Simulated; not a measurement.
# SF2, a composed functional: a self-consistent calculation at fixed positions

Program: an electronic-structure code (development build), plane waves with its own PAW datasets. The cell is a known structure type with other elements put in, then strained and with its atoms displaced. It was generated, and needn't be a real material.

## Input

Lengths are in Å, energies in eV and positions fractional. Keys for the starting density, mixing and convergence are left out.

```yaml
crystal:
  lattice:
    - [0.010935, 2.824123, 2.828912]
    - [2.879229, -0.024349, 2.864195]
    - [2.85987, 2.840048, -0.004989]
  atoms:
    - { symbol: S, position: [0.995106, 0.986539, 0.019886] }
    - { symbol: F, position: [0.258776, 0.251868, 0.276125] }
    - { symbol: F, position: [0.741456, 0.721397, 0.778194] }
kpoints:
  mp_grid: { grid: [6, 5, 6], shift: [0.5, 0.0, 0.5] }
magnetization:
  spin_polarized: false
scf:
  occupations: { method: fermi_dirac, width: 0.0231 }
  lower_state_search: "off"
hamiltonian:
  pseudopotentials: { kind: paw }
  xc: { exchange: { b88: 0.79, rpbe: 0.21 }, correlation: lda }
basis:
  ecutwfc: 420
```

## Result

- Free energy: -2554.9374 eV per cell, -851.6458 eV per atom (its zero depends on the PAW datasets)
- Energy extrapolated to zero smearing: -2554.9335 eV per cell
- Valence electrons: 20
- k-points at the start of the run: 90
- Spin: not polarised

Electrons near each atom are the smooth valence density's integral over a sphere (radii in Å: S 1.32, F 0.96). The spheres may overlap, only waves up to 11 Å⁻¹ are summed, and the values aren't ionic charges.

| Atom | Electrons |
|---|---|
| S 1 | 4.47 |
| F 2 | 6.52 |
| F 3 | 6.52 |

Long-wave Fourier components of the smooth valence density, as its integral over the cell times exp(-iG·r), in electrons:

| h k l | d, Å | Re | Im |
|---|---|---|---|
| 0 1 0 | 3.324 | 1.68 | 0.14 |
| 0 0 1 | 3.294 | 2.76 | -0.36 |
| 1 1 1 | 3.286 | 4.26 | -0.18 |
| 1 0 0 | 3.270 | 2.11 | 0.08 |
| 0 1 1 | 2.864 | -8.33 | 0.82 |
| 1 1 0 | 2.849 | -8.25 | -0.62 |
| 1 0 1 | 2.844 | -8.24 | 1.59 |
| 1 2 1 | 2.030 | 8.58 | 0.04 |
| 0 1 -1 | 2.027 | 8.56 | 2.19 |
| 1 -1 0 | 2.021 | 8.88 | -0.73 |
| 1 1 2 | 2.015 | 8.33 | -2.10 |
| 1 0 -1 | 2.009 | 8.65 | 1.47 |
| 2 1 1 | 1.999 | 8.45 | -0.66 |
| 0 2 1 | 1.734 | 1.62 | 0.01 |

This state isn't known to be the ground state.
